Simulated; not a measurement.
# Tl2Ba3Cl2O5, PBE: a self-consistent calculation at fixed positions

Program: an electronic-structure code (development build), plane waves with its own PAW datasets. The cell is strained, with displaced atoms. It was generated, and needn't be a real material.

## Input

Lengths are in Å, energies in eV and positions fractional. Keys for the starting density, mixing and convergence are left out.

```yaml
crystal:
  lattice:
    - [-0.005502, 4.421758, 0.004766]
    - [4.41797, -0.005502, 0.076183]
    - [1.984099, 2.19423, -12.893069]
  atoms:
    - { symbol: Tl, position: [0.604021, 0.578918, 0.832887] }
    - { symbol: Tl, position: [0.405304, 0.41571, 0.169116] }
    - { symbol: Ba, position: [0.0092, 0.988558, 0.004246] }
    - { symbol: Ba, position: [0.157281, 0.135203, 0.663307] }
    - { symbol: Ba, position: [0.832873, 0.840225, 0.333594] }
    - { symbol: Cl, position: [0.714934, 0.700209, 0.578486] }
    - { symbol: Cl, position: [0.271565, 0.272493, 0.417175] }
    - { symbol: O, position: [0.485144, 0.484053, 0.996371] }
    - { symbol: O, position: [0.588563, 0.07445, 0.822911] }
    - { symbol: O, position: [0.097102, 0.57755, 0.815632] }
    - { symbol: O, position: [0.423604, 0.885916, 0.182409] }
    - { symbol: O, position: [0.891876, 0.412649, 0.190571] }
kpoints:
  mp_grid: { grid: [4, 4, 2], shift: [0.5, 0.0, 0.0] }
magnetization:
  spin_polarized: false
scf:
  occupations: { method: fermi_dirac }
  lower_state_search: "off"
hamiltonian:
  pseudopotentials: { kind: paw }
  xc: pbe
basis:
  ecutwfc: 420
```

## Result

- Free energy: -45741.7578 eV per cell, -3811.8131 eV per atom (its zero depends on the PAW datasets)
- Energy extrapolated to zero smearing: -45741.7344 eV per cell
- Valence electrons: 100
- k-points at the start of the run: 16
- Spin: not polarised

Electrons near each atom are the smooth valence density's integral over a sphere (radii in Å: Tl 1.40, Ba 1.40, Cl 1.28, O 0.95). The spheres may overlap, only waves up to 11 Å⁻¹ are summed, and the values aren't ionic charges.

| Atom | Electrons |
|---|---|
| Tl 1 | 11.42 |
| Tl 2 | 11.38 |
| Ba 3 | 7.28 |
| Ba 4 | 7.32 |
| Ba 5 | 7.34 |
| Cl 6 | 6.23 |
| Cl 7 | 6.24 |
| O 8 | 5.59 |
| O 9 | 5.55 |
| O 10 | 5.55 |
| O 11 | 5.57 |
| O 12 | 5.56 |

Long-wave Fourier components of the smooth valence density, as its integral over the cell times exp(-iG·r), in electrons:

| h k l | d, Å | Re | Im |
|---|---|---|---|
| 0 0 1 | 12.928 | 15.9 | -0.62 |
| 0 0 2 | 6.464 | -14.4 | 0.63 |
| 0 1 0 | 4.378 | -11.8 | 0.74 |
| 1 0 0 | 4.360 | -11.3 | 0.37 |
| 1 0 1 | 4.357 | -14.0 | 0.12 |
| 0 1 1 | 4.328 | -13.3 | 0.40 |
| 0 0 3 | 4.309 | -17.1 | 1.65 |
| 0 1 -1 | 3.986 | -4.18 | -0.30 |
| 1 0 -1 | 3.938 | -4.22 | -0.79 |
| 1 0 2 | 3.931 | -4.36 | -1.37 |
| 0 1 2 | 3.876 | -1.12 | -0.97 |
| 0 1 -2 | 3.417 | 8.51 | -0.45 |
| 1 0 -2 | 3.364 | 9.27 | -1.34 |
| 1 0 3 | 3.357 | 8.41 | -2.93 |

This state isn't known to be the ground state.
